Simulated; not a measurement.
# Ga2N2, a composed functional: a self-consistent calculation at fixed positions

Program: an electronic-structure code (development build), plane waves with its own PAW datasets. The cell matches entry 1010168 of the Crystallography Open Database, at 0.965 times its volume per atom.

## Input

Lengths are in Å, energies in eV and positions fractional. Keys for the starting density, mixing and convergence are left out.

```yaml
crystal:
  lattice:
    - [3.14201497, 0.0, 0.0]
    - [-1.57100748, 2.72106401, 0.0]
    - [0.0, 0.0, 5.10429224]
  atoms:
    - { symbol: Ga, position: [0.3333, 0.6667, 0.0] }
    - { symbol: Ga, position: [0.6666, 0.3333, 0.5] }
    - { symbol: "N", position: [0.3333, 0.6667, 0.375] }
    - { symbol: "N", position: [0.6666, 0.3333, 0.875] }
kpoints:
  mp_grid: { grid: [7, 7, 4], shift: [0.0, 0.0, 0.5] }
magnetization:
  spin_polarized: false
scf:
  occupations: { method: fermi_dirac }
  lower_state_search: "off"
hamiltonian:
  pseudopotentials: { kind: paw }
  xc: { exchange: r2scan, correlation: pbesol }
basis:
  ecutwfc: 500
```

## Result

- Free energy: -8365.7505 eV per cell, -2091.4376 eV per atom (its zero depends on the PAW datasets)
- Energy extrapolated to zero smearing: -8365.7505 eV per cell
- Valence electrons: 36
- k-points at the start of the run: 32
- Spin: not polarised

Electrons near each atom are the smooth valence density's integral over a sphere (radii in Å: Ga 1.40, N 1.02). The spheres may overlap, only waves up to 11 Å⁻¹ are summed, and the values aren't ionic charges.

| Atom | Electrons |
|---|---|
| Ga 1 | 13.19 |
| Ga 2 | 13.19 |
| N 3 | 5.13 |
| N 4 | 5.13 |

Long-wave Fourier components of the smooth valence density, as its integral over the cell times exp(-iG·r), in electrons:

| h k l | d, Å | Re | Im |
|---|---|---|---|
| 1 -1 0 | 2.721 | -11.9 | 0.00 |
| 1 0 0 | 2.721 | -11.9 | 0.00 |
| 0 1 0 | 2.721 | -11.9 | 0.00 |
| 0 0 2 | 2.552 | 16.5 | 6.15 |
| 1 -1 1 | 2.401 | 3.47 | 10.3 |
| 1 -1 -1 | 2.401 | -3.48 | 10.3 |
| 1 0 1 | 2.401 | -3.47 | -10.3 |
| 1 0 -1 | 2.401 | 3.48 | -10.3 |
| 0 1 1 | 2.401 | 3.48 | 10.3 |
| 0 1 -1 | 2.401 | -3.48 | 10.3 |
| 1 0 2 | 1.861 | -6.65 | -1.79 |
| 1 0 -2 | 1.861 | -6.65 | 1.78 |
| 1 -1 2 | 1.861 | -6.65 | -1.79 |
| 1 -1 -2 | 1.861 | -6.65 | 1.78 |

This state isn't known to be the ground state.
